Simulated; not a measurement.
# Rh2Se2, r2SCAN: a self-consistent calculation at fixed positions

Program: an electronic-structure code (development build), plane waves with its own PAW datasets. The cell is a known structure type with other elements put in, then strained and with its atoms displaced. It was generated, and needn't be a real material.

## Input

Lengths are in Å, energies in eV and positions fractional. Keys for the starting density, mixing and convergence are left out.

```yaml
crystal:
  lattice:
    - [3.528753, 0.024469, 0.054926]
    - [-1.743186, 3.021361, -0.053019]
    - [0.084176, -0.045225, 5.524993]
  atoms:
    - { symbol: Rh, position: [0.977659, 0.048558, 0.010343] }
    - { symbol: Rh, position: [0.95947, 0.962012, 0.526874] }
    - { symbol: Se, position: [0.352705, 0.686887, 0.249249] }
    - { symbol: Se, position: [0.700916, 0.375356, 0.757353] }
kpoints:
  mp_grid: { grid: [6, 6, 3], shift: [0.5, 0.0, 0.0] }
magnetization:
  spin_polarized: false
scf:
  occupations: { method: fermi_dirac }
  lower_state_search: "off"
hamiltonian:
  pseudopotentials: { kind: paw }
  xc: r2scan
basis:
  ecutwfc: 500
```

## Result

- Free energy: -23786.7415 eV per cell, -5946.6854 eV per atom (its zero depends on the PAW datasets)
- Energy extrapolated to zero smearing: -23786.7144 eV per cell
- Valence electrons: 66
- k-points at the start of the run: 54
- Spin: not polarised

Electrons near each atom are the smooth valence density's integral over a sphere (radii in Å: Rh 1.40, Se 1.40). The spheres may overlap, only waves up to 11 Å⁻¹ are summed, and the values aren't ionic charges.

| Atom | Electrons |
|---|---|
| Rh 1 | 16.83 |
| Rh 2 | 16.80 |
| Se 3 | 15.60 |
| Se 4 | 15.78 |

Long-wave Fourier components of the smooth valence density, as its integral over the cell times exp(-iG·r), in electrons:

| h k l | d, Å | Re | Im |
|---|---|---|---|
| 0 0 1 | 5.522 | 0.89 | 1.49 |
| 1 0 0 | 3.068 | 11.4 | 6.02 |
| 0 1 0 | 3.033 | 8.91 | 1.71 |
| 1 -1 0 | 3.030 | 10.1 | 4.58 |
| 0 0 2 | 2.761 | -1.07 | -3.82 |
| 1 0 1 | 2.703 | -17.9 | 3.33 |
| 1 -1 1 | 2.697 | 16.8 | 5.29 |
| 0 1 -1 | 2.678 | -16.2 | -3.28 |
| 1 0 -1 | 2.662 | 18.0 | -4.59 |
| 0 1 1 | 2.640 | 15.2 | -7.64 |
| 1 -1 -1 | 2.618 | -18.6 | 2.06 |
| 1 -1 2 | 2.078 | 22.0 | -0.16 |
| 1 0 2 | 2.071 | 20.6 | -1.87 |
| 0 1 -2 | 2.059 | 20.9 | 1.38 |

This state isn't known to be the ground state.
